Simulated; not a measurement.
# Pt2Na6S4, r2SCAN: a self-consistent calculation at fixed positions

Program: an electronic-structure code (development build), plane waves with its own PAW datasets. The cell is a known structure type with other elements put in, then strained and with its atoms displaced. It was generated, and needn't be a real material.

## Input

Lengths are in Å, energies in eV and positions fractional. Keys for the starting density, mixing and convergence are left out.

```yaml
crystal:
  lattice:
    - [0.124506, 0.09246, 7.008361]
    - [6.390217, 0.005296, 0.11519]
    - [3.138078, 6.391074, -3.362244]
  atoms:
    - { symbol: Pt, position: [0.976292, 0.00628, 0.993053] }
    - { symbol: Pt, position: [0.503534, 0.020735, 0.996545] }
    - { symbol: Na, position: [0.226764, 0.496573, 0.975806] }
    - { symbol: Na, position: [0.776208, 0.465269, 0.013676] }
    - { symbol: S, position: [0.117902, 0.177824, 0.223359] }
    - { symbol: S, position: [0.868423, 0.853188, 0.724714] }
    - { symbol: S, position: [0.376991, 0.397662, 0.756719] }
    - { symbol: S, position: [0.658879, 0.601756, 0.280364] }
    - { symbol: Na, position: [0.469965, 0.736966, 0.457719] }
    - { symbol: Na, position: [0.035646, 0.230858, 0.565731] }
    - { symbol: Na, position: [0.52922, 0.229423, 0.519659] }
    - { symbol: Na, position: [0.990743, 0.728022, 0.455013] }
kpoints:
  mp_grid: { grid: [3, 3, 3], shift: [0.0, 0.0, 0.0] }
magnetization:
  spin_polarized: false
scf:
  occupations: { method: gaussian, width: 0.2943 }
  lower_state_search: "off"
hamiltonian:
  pseudopotentials: { kind: paw }
  xc: r2scan
basis:
  ecutwfc: 500
```

## Result

- Free energy: -37637.6909 eV per cell, -3136.4742 eV per atom (its zero depends on the PAW datasets)
- Energy extrapolated to zero smearing: -37637.4966 eV per cell
- Valence electrons: 114
- k-points at the start of the run: 14
- Spin: not polarised

Electrons near each atom are the smooth valence density's integral over a sphere (radii in Å: Pt 1.40, Na 1.40, S 1.32). The spheres may overlap, only waves up to 11 Å⁻¹ are summed, and the values aren't ionic charges.

| Atom | Electrons |
|---|---|
| Pt 1 | 16.76 |
| Pt 2 | 16.82 |
| Na 3 | 8.35 |
| Na 4 | 8.35 |
| S 5 | 5.37 |
| S 6 | 5.29 |
| S 7 | 5.47 |
| S 8 | 5.32 |
| Na 9 | 8.28 |
| Na 10 | 8.27 |
| Na 11 | 8.25 |
| Na 12 | 8.33 |

Long-wave Fourier components of the smooth valence density, as its integral over the cell times exp(-iG·r), in electrons:

| h k l | d, Å | Re | Im |
|---|---|---|---|
| 0 0 1 | 6.433 | 16.3 | 1.53 |
| 1 0 0 | 6.220 | 3.24 | 2.46 |
| 1 0 -1 | 6.084 | 0.60 | 0.53 |
| 0 1 1 | 5.723 | 21.5 | -4.49 |
| 0 1 0 | 5.719 | 12.6 | -5.01 |
| 1 1 0 | 4.806 | -2.32 | 3.92 |
| 1 -1 -1 | 4.637 | 0.79 | 0.71 |
| 1 1 1 | 3.885 | -15.3 | 3.23 |
| 1 1 -1 | 3.816 | 13.1 | 1.39 |
| 1 -1 0 | 3.792 | 9.28 | 1.56 |
| 1 -1 -2 | 3.732 | -19.5 | 1.00 |
| 1 0 1 | 3.701 | 5.27 | 2.93 |
| 1 0 -2 | 3.615 | -2.40 | 6.26 |
| 0 1 2 | 3.562 | -1.95 | -6.24 |

This state isn't known to be the ground state.
